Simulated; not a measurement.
# Cu2ZnHS4, r2SCAN: a self-consistent calculation at fixed positions

Program: an electronic-structure code (development build), plane waves with its own PAW datasets. The cell is a known structure type with other elements put in, then strained and with its atoms displaced. It was generated, and needn't be a real material.

## Input

Lengths are in Å, energies in eV and positions fractional. Keys for the starting density, mixing and convergence are left out.

```yaml
crystal:
  lattice:
    - [-0.154996, 5.051371, 0.057307]
    - [5.160637, -0.154996, 0.060279]
    - [2.442646, 2.39098, -4.96784]
  atoms:
    - { symbol: Cu, position: [0.036155, 0.985809, 0.998106] }
    - { symbol: Cu, position: [0.749128, 0.270569, 0.478835] }
    - { symbol: Zn, position: [0.220806, 0.765986, 0.507263] }
    - { symbol: H, position: [0.493204, 0.487749, 0.033572] }
    - { symbol: S, position: [0.39735, 0.901635, 0.720936] }
    - { symbol: S, position: [0.155635, 0.165448, 0.230844] }
    - { symbol: S, position: [0.855808, 0.345903, 0.770349] }
    - { symbol: S, position: [0.625465, 0.582608, 0.26025] }
kpoints:
  mp_grid: { grid: [4, 4, 4], shift: [0.0, 0.0, 0.0] }
magnetization:
  spin_polarized: false
scf:
  occupations: { method: gaussian, width: 0.1354 }
  lower_state_search: "off"
hamiltonian:
  pseudopotentials: { kind: paw }
  xc: r2scan
basis:
  ecutwfc: 500
```

## Result

- Free energy: -20227.3969 eV per cell, -2528.4246 eV per atom (its zero depends on the PAW datasets)
- Energy extrapolated to zero smearing: -20227.3727 eV per cell
- Valence electrons: 75
- k-points at the start of the run: 36
- Spin: not polarised

Electrons near each atom are the smooth valence density's integral over a sphere (radii in Å: Cu 1.40, Zn 1.40, H 0.66, S 1.32). The spheres may overlap, only waves up to 11 Å⁻¹ are summed, and the values aren't ionic charges.

| Atom | Electrons |
|---|---|
| Cu 1 | 18.85 |
| Cu 2 | 19.44 |
| Zn 3 | 11.70 |
| H 4 | 0.46 |
| S 5 | 5.63 |
| S 6 | 5.44 |
| S 7 | 5.37 |
| S 8 | 5.56 |

Long-wave Fourier components of the smooth valence density, as its integral over the cell times exp(-iG·r), in electrons:

| h k l | d, Å | Re | Im |
|---|---|---|---|
| 0 0 1 | 5.024 | -9.34 | -1.76 |
| 0 1 0 | 4.631 | 14.3 | -7.76 |
| 1 0 0 | 4.551 | 15.8 | 3.30 |
| 0 1 1 | 4.540 | 13.4 | 9.61 |
| 1 0 1 | 4.465 | 16.5 | -9.82 |
| 1 -1 0 | 3.719 | -9.03 | -10.3 |
| 1 1 1 | 3.499 | -8.35 | -1.92 |
| 1 -1 1 | 2.990 | 36.1 | -8.70 |
| 1 -1 -1 | 2.989 | 37.6 | 8.40 |
| 1 1 0 | 2.917 | 36.7 | -12.4 |
| 0 1 -1 | 2.841 | 16.9 | 4.23 |
| 1 1 2 | 2.828 | 36.5 | 9.40 |
| 1 0 -1 | 2.821 | 11.0 | -9.28 |
| 0 1 2 | 2.777 | 17.5 | -4.32 |

This state isn't known to be the ground state.
